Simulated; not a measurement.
# O2LiCo, PBE0: a self-consistent calculation at fixed positions

Program: an electronic-structure code (development build), plane waves with its own PAW datasets. The cell is a known structure type with other elements put in, at an estimated volume. It was generated, and needn't be a real material.

## Input

Lengths are in Å, energies in eV and positions fractional. Keys for the starting density, mixing and convergence are left out.

```yaml
crystal:
  lattice:
    - [2.867623, 0.0, 0.0]
    - [-1.433811, 2.483434, 0.0]
    - [0.0, -1.65562, 4.755025]
  atoms:
    - { symbol: O, position: [0.2416, 0.4832, 0.7248] }
    - { symbol: O, position: [0.7584, 0.5168, 0.2752] }
    - { symbol: Li, position: [0.0, 0.0, 0.0] }
    - { symbol: Co, position: [0.5, 0.0, 0.5], spin: 3.0 }
kpoints:
  mp_grid: { grid: [4, 5, 2], shift: [0, 0, 0] }
magnetization:
  spin_polarized: true
scf:
  occupations: { method: fermi_dirac }
hamiltonian:
  pseudopotentials: { kind: paw }
  xc: pbe0
basis:
  ecutwfc: 420
```

## Result

The hybrid ran on the mesh above. Its free energy and density were then corrected to a 7×8×4 mesh, by adding the change that a PBE run showed between the two meshes.

- Free energy: -6465.3402 eV per cell, -1616.3350 eV per atom (its zero depends on the PAW datasets)
- Valence electrons: 32
- k-points at the start of the run: 22
- Spin: collinear, with every site's spin moment under 0.01 μB

Electrons near each atom are the smooth valence density's integral over a sphere (radii in Å: O 0.95, Li 1.40, Co 1.39). The spheres may overlap, only waves up to 11 Å⁻¹ are summed, and the values aren't ionic charges.

| Atom | Electrons |
|---|---|
| O 1 | 5.73 |
| O 2 | 5.73 |
| Li 3 | 3.30 |
| Co 4 | 17.36 |

Long-wave Fourier components of the smooth valence density, as its integral over the cell times exp(-iG·r), in electrons:

| h k l | d, Å | Re | Im |
|---|---|---|---|
| 0 0 1 | 4.755 | -14.0 | 0.00 |
| 0 1 -1 | 2.447 | -9.02 | 0.00 |
| 1 0 0 | 2.447 | -9.01 | 0.00 |
| 1 -1 0 | 2.447 | -9.01 | 0.00 |
| 0 0 2 | 2.377 | 5.46 | 0.00 |
| 1 -1 1 | 2.345 | 5.11 | 0.00 |
| 0 1 0 | 2.345 | 5.11 | 0.00 |
| 1 0 -1 | 2.345 | 5.11 | 0.00 |
| 0 1 -2 | 2.038 | 17.2 | 0.00 |
| 1 0 1 | 2.038 | 17.2 | 0.00 |
| 1 -1 -1 | 2.038 | 17.2 | 0.00 |
| 0 1 1 | 1.873 | -6.18 | 0.00 |
| 1 0 -2 | 1.873 | -6.18 | 0.00 |
| 1 -1 2 | 1.873 | -6.18 | 0.00 |

This state isn't known to be the ground state. A hybrid can settle in a wrong state on a partly filled d or f shell, so these values are doubtful.
